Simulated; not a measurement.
# Cd5Lu2, PBE: a self-consistent calculation at fixed positions

Program: an electronic-structure code (development build), plane waves with its own PAW datasets. The cell is a crystal's, with a point defect. It was generated, and needn't be a real material.

## Input

Lengths are in Å, energies in eV and positions fractional. Keys for the starting density, mixing and convergence are left out.

```yaml
crystal:
  lattice:
    - [3.506361, 5.305034, -0.004449]
    - [3.458895, -5.272809, 0.015788]
    - [-0.007576, 0.00918, -4.692528]
  atoms:
    - { symbol: Cd, position: [0.302523, 0.097116, 0.731957] }
    - { symbol: Cd, position: [0.694654, 0.860423, 0.183682] }
    - { symbol: Cd, position: [0.076173, 0.288838, 0.272001] }
    - { symbol: Lu, position: [0.369099, 0.622408, 0.706941] }
    - { symbol: Lu, position: [0.614118, 0.31257, 0.194093] }
    - { symbol: Cd, position: [0.82298, 0.201854, 0.737436] }
    - { symbol: Cd, position: [0.189119, 0.818302, 0.261923] }
kpoints:
  mp_grid: { grid: [3, 3, 4], shift: [0.5, 0.5, 0.5] }
magnetization:
  spin_polarized: false
scf:
  occupations: { method: fermi_dirac }
  lower_state_search: "off"
hamiltonian:
  pseudopotentials: { kind: paw }
  xc: pbe
basis:
  ecutwfc: 420
```

## Result

- Free energy: -70736.9052 eV per cell, -10105.2722 eV per atom (its zero depends on the PAW datasets)
- Energy extrapolated to zero smearing: -70736.8340 eV per cell
- Valence electrons: 150
- k-points at the start of the run: 18
- Spin: not polarised

Electrons near each atom are the smooth valence density's integral over a sphere (radii in Å: Cd 1.40, Lu 1.40). The spheres may overlap, only waves up to 11 Å⁻¹ are summed, and the values aren't ionic charges.

| Atom | Electrons |
|---|---|
| Cd 1 | 18.88 |
| Cd 2 | 18.83 |
| Cd 3 | 18.91 |
| Lu 4 | 22.78 |
| Lu 5 | 22.85 |
| Cd 6 | 18.91 |
| Cd 7 | 18.82 |

Long-wave Fourier components of the smooth valence density, as its integral over the cell times exp(-iG·r), in electrons:

| h k l | d, Å | Re | Im |
|---|---|---|---|
| 1 0 0 | 5.842 | -13.3 | -10.5 |
| 0 1 0 | 5.793 | 9.93 | -19.6 |
| 1 -1 0 | 5.289 | -14.2 | 15.6 |
| 0 0 1 | 4.692 | 1.61 | -14.8 |
| 1 0 -1 | 3.659 | -23.7 | 27.7 |
| 1 0 1 | 3.657 | 12.0 | 5.00 |
| 0 1 -1 | 3.655 | -0.27 | -0.79 |
| 0 1 1 | 3.638 | 6.95 | -2.74 |
| 1 -1 1 | 3.517 | -13.3 | -7.74 |
| 1 -1 -1 | 3.503 | 16.9 | -4.72 |
| 1 1 0 | 3.482 | 28.8 | -8.39 |
| 2 -1 0 | 3.157 | -16.2 | 11.2 |
| 1 -2 0 | 3.134 | 15.2 | -20.0 |
| 2 0 0 | 2.921 | -29.4 | -9.54 |

This state isn't known to be the ground state.
